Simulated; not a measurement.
# Rb2O2Co, HSE06: a self-consistent calculation at fixed positions

Program: an electronic-structure code (development build), plane waves with its own PAW datasets. The cell is a known structure type with other elements put in, then strained and with its atoms displaced. It was generated, and needn't be a real material.

## Input

Lengths are in Å, energies in eV and positions fractional. Keys for the starting density, mixing and convergence are left out.

```yaml
crystal:
  lattice:
    - [-0.043511, 4.162629, 0.00332]
    - [4.189104, -0.043511, -0.009156]
    - [2.087243, 2.054322, -6.5081]
  atoms:
    - { symbol: Rb, position: [0.358559, 0.36016, 0.29355] }
    - { symbol: Rb, position: [0.655144, 0.64283, 0.688685] }
    - { symbol: O, position: [0.13749, 0.135661, 0.737105] }
    - { symbol: O, position: [0.893019, 0.87007, 0.248282] }
    - { symbol: Co, position: [0.988024, 0.996853, 0.006489], spin: 3.0 }
kpoints:
  mp_grid: { grid: [5, 5, 3], shift: [0, 0, 0] }
magnetization:
  spin_polarized: true
scf:
  occupations: { method: fermi_dirac, width: 0.0161 }
hamiltonian:
  pseudopotentials: { kind: paw }
  xc: hse06
basis:
  ecutwfc: 420
```

## Result

- Free energy: -12799.2113 eV per cell, -2559.8423 eV per atom (its zero depends on the PAW datasets)
- Energy extrapolated to zero smearing: -12799.2113 eV per cell
- Valence electrons: 47
- k-points at the start of the run: 38
- Spin: collinear
- Total spin moment of the cell: about 3.0 μB

Electrons near each atom are the smooth valence density's integral over a sphere (radii in Å: Rb 1.40, O 0.95, Co 1.39). The spheres may overlap, only waves up to 11 Å⁻¹ are summed, and the values aren't ionic charges. The spin moments are the program's own, from other spheres that don't overlap.

| Atom | Electrons | Spin moment, μB |
|---|---|---|
| Rb 1 | 7.46 | 0.00 |
| Rb 2 | 7.48 | 0.00 |
| O 3 | 5.65 | 0.21 |
| O 4 | 5.83 | 0.23 |
| Co 5 | 17.87 | 2.18 |

Long-wave Fourier components of the smooth valence density, as its integral over the cell times exp(-iG·r), in electrons:

| h k l | d, Å | Re | Im |
|---|---|---|---|
| 0 0 1 | 6.505 | 10.5 | -0.85 |
| 0 1 1 | 3.992 | 15.6 | -0.34 |
| 0 1 0 | 3.982 | 14.0 | 0.20 |
| 1 0 0 | 3.966 | 14.8 | 0.60 |
| 1 0 1 | 3.962 | 14.7 | 0.07 |
| 0 0 2 | 3.253 | -4.12 | -2.80 |
| 0 1 2 | 3.019 | 14.0 | -0.42 |
| 0 1 -1 | 3.006 | 13.2 | 0.68 |
| 1 0 -1 | 3.005 | 13.7 | 1.59 |
| 1 0 2 | 3.001 | 13.4 | 0.51 |
| 1 -1 0 | 2.983 | 29.7 | -0.30 |
| 1 1 1 | 2.922 | 29.2 | 0.07 |
| 1 -1 -1 | 2.716 | 9.25 | 1.36 |
| 1 -1 1 | 2.708 | 8.76 | 0.14 |

This state isn't known to be the ground state. A hybrid can settle in a wrong state on a partly filled d or f shell, so these values are doubtful.
